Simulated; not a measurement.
# K4Ge2As4, RPBE: a self-consistent calculation at fixed positions

Program: an electronic-structure code (development build), plane waves with its own PAW datasets. The cell is a known structure type with other elements put in, at an estimated volume, with no exact symmetry. It was generated, and needn't be a real material.

## Input

Lengths are in Å, energies in eV and positions fractional. Keys for the starting density, mixing and convergence are left out.

```yaml
crystal:
  lattice:
    - [-0.13209183, 0.04129998, 6.34336175]
    - [6.51233459, -3.52592691, 3.01544849]
    - [6.57694519, 3.39829927, -3.28358591]
  atoms:
    - { symbol: K, position: [0.343267, 0.018936, 0.699656] }
    - { symbol: K, position: [0.667729, 0.98349, 0.318703] }
    - { symbol: K, position: [0.160382, 0.686849, 0.021413] }
    - { symbol: K, position: [0.832916, 0.302502, 0.974689] }
    - { symbol: Ge, position: [0.245615, 0.514217, 0.493794] }
    - { symbol: Ge, position: [0.75181, 0.487646, 0.498849] }
    - { symbol: As, position: [0.340503, 0.77208, 0.43851] }
    - { symbol: As, position: [0.689812, 0.214605, 0.577545] }
    - { symbol: As, position: [0.180632, 0.433199, 0.780592] }
    - { symbol: As, position: [0.837677, 0.558502, 0.235549] }
kpoints:
  mp_grid: { grid: [4, 3, 3], shift: [0.0, 0.0, 0.0] }
magnetization:
  spin_polarized: false
scf:
  occupations: { method: fermi_dirac }
  lower_state_search: "off"
hamiltonian:
  pseudopotentials: { kind: paw }
  xc: rpbe
basis:
  ecutwfc: 420
```

## Result

- Free energy: -34220.8629 eV per cell, -3422.0863 eV per atom (its zero depends on the PAW datasets)
- Energy extrapolated to zero smearing: -34220.8613 eV per cell
- Valence electrons: 124
- k-points at the start of the run: 19
- Spin: not polarised

Electrons near each atom are the smooth valence density's integral over a sphere (radii in Å: K 1.40, Ge 1.40, As 1.40). The spheres may overlap, only waves up to 11 Å⁻¹ are summed, and the values aren't ionic charges.

| Atom | Electrons |
|---|---|
| K 1 | 7.83 |
| K 2 | 7.84 |
| K 3 | 7.85 |
| K 4 | 7.84 |
| Ge 5 | 13.21 |
| Ge 6 | 13.24 |
| As 7 | 14.21 |
| As 8 | 14.21 |
| As 9 | 14.15 |
| As 10 | 14.23 |

Long-wave Fourier components of the smooth valence density, as its integral over the cell times exp(-iG·r), in electrons:

| h k l | d, Å | Re | Im |
|---|---|---|---|
| 0 1 1 | 6.540 | 31.9 | 0.29 |
| 0 1 0 | 6.196 | -35.7 | -0.63 |
| 0 0 1 | 6.099 | -36.4 | 0.99 |
| 1 0 -1 | 5.799 | -0.03 | -0.93 |
| 1 1 0 | 5.614 | 2.07 | 0.41 |
| 1 0 0 | 4.717 | 0.80 | 0.80 |
| 1 1 -1 | 4.659 | -0.66 | 0.48 |
| 1 -1 -1 | 3.907 | 22.2 | -2.27 |
| 1 0 -2 | 3.826 | -18.7 | 0.11 |
| 1 2 0 | 3.764 | 16.4 | -0.91 |
| 1 1 1 | 3.749 | -20.2 | 3.12 |
| 0 2 1 | 3.727 | -23.6 | -0.16 |
| 0 1 2 | 3.664 | -23.1 | -0.61 |
| 1 -1 -2 | 3.663 | -1.52 | 1.88 |

This state isn't known to be the ground state.
